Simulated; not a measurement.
# Pd3Sn3La3, a composed functional: a self-consistent calculation at fixed positions

Program: an electronic-structure code (development build), plane waves with its own PAW datasets. The cell is a slab in vacuum. It was generated, and needn't be a real material.

## Input

Lengths are in Å, energies in eV and positions fractional. Keys for the starting density, mixing and convergence are left out.

```yaml
crystal:
  lattice:
    - [4.295014, 0.0, 0.0]
    - [0.182079, 7.467989, 0.0]
    - [0.0, 0.0, 22.51388887]
  atoms:
    - { symbol: Pd, position: [0.466872, 0.540545, 0.62245527] }
    - { symbol: Sn, position: [0.90176, 0.796346, 0.61780456] }
    - { symbol: Sn, position: [0.037814, 0.333259, 0.53219364] }
    - { symbol: Sn, position: [0.993728, 0.81841, 0.37754473] }
    - { symbol: Pd, position: [0.038038, 0.907785, 0.50600045] }
    - { symbol: Pd, position: [0.035924, 0.449795, 0.41141252] }
    - { symbol: La, position: [0.428436, 0.034303, 0.61850348] }
    - { symbol: La, position: [0.510239, 0.145651, 0.45282053] }
    - { symbol: La, position: [0.521137, 0.634723, 0.48711213] }
kpoints:
  mp_grid: { grid: [4, 3, 1], shift: [0.0, 0.5, 0.0] }
magnetization:
  spin_polarized: false
scf:
  occupations: { method: fermi_dirac, width: 0.0148 }
  lower_state_search: "off"
hamiltonian:
  pseudopotentials: { kind: paw }
  xc: { exchange: r2scan, correlation: pbesol }
efield:
  axis: 3
  dipole_correction: true
basis:
  ecutwfc: 500
```

## Result

- Free energy: -57950.4472 eV per cell, -6438.9386 eV per atom (its zero depends on the PAW datasets)
- Energy extrapolated to zero smearing: -57950.4441 eV per cell
- Valence electrons: 129
- k-points at the start of the run: 7
- Spin: not polarised

Electrons near each atom are the smooth valence density's integral over a sphere (radii in Å: Pd 1.40, Sn 1.40, La 1.40). The spheres may overlap, only waves up to 11 Å⁻¹ are summed, and the values aren't ionic charges.

| Atom | Electrons |
|---|---|
| Pd 1 | 17.11 |
| Sn 2 | 12.49 |
| Sn 3 | 12.35 |
| Sn 4 | 12.11 |
| Pd 5 | 17.40 |
| Pd 6 | 17.25 |
| La 7 | 8.31 |
| La 8 | 8.22 |
| La 9 | 8.23 |

Long-wave Fourier components of the smooth valence density, as its integral over the cell times exp(-iG·r), in electrons:

| h k l | d, Å | Re | Im |
|---|---|---|---|
| 0 0 1 | 22.514 | -108 | 9.39 |
| 0 0 2 | 11.257 | 58.7 | -11.2 |
| 0 0 3 | 7.505 | -6.99 | 3.73 |
| 0 1 0 | 7.468 | -7.30 | 18.7 |
| 0 1 1 | 7.088 | 0.83 | -12.8 |
| 0 1 -1 | 7.088 | 9.47 | -12.6 |
| 0 1 2 | 6.223 | 7.28 | -2.47 |
| 0 1 -2 | 6.223 | -6.00 | 0.25 |
| 0 0 4 | 5.628 | -22.2 | 7.60 |
| 0 1 3 | 5.294 | -14.1 | 17.5 |
| 0 1 -3 | 5.294 | -2.24 | 8.67 |
| 0 0 5 | 4.503 | 20.9 | -14.6 |
| 0 1 4 | 4.495 | 17.1 | -22.4 |
| 0 1 -4 | 4.495 | 12.2 | -7.95 |

This state isn't known to be the ground state.
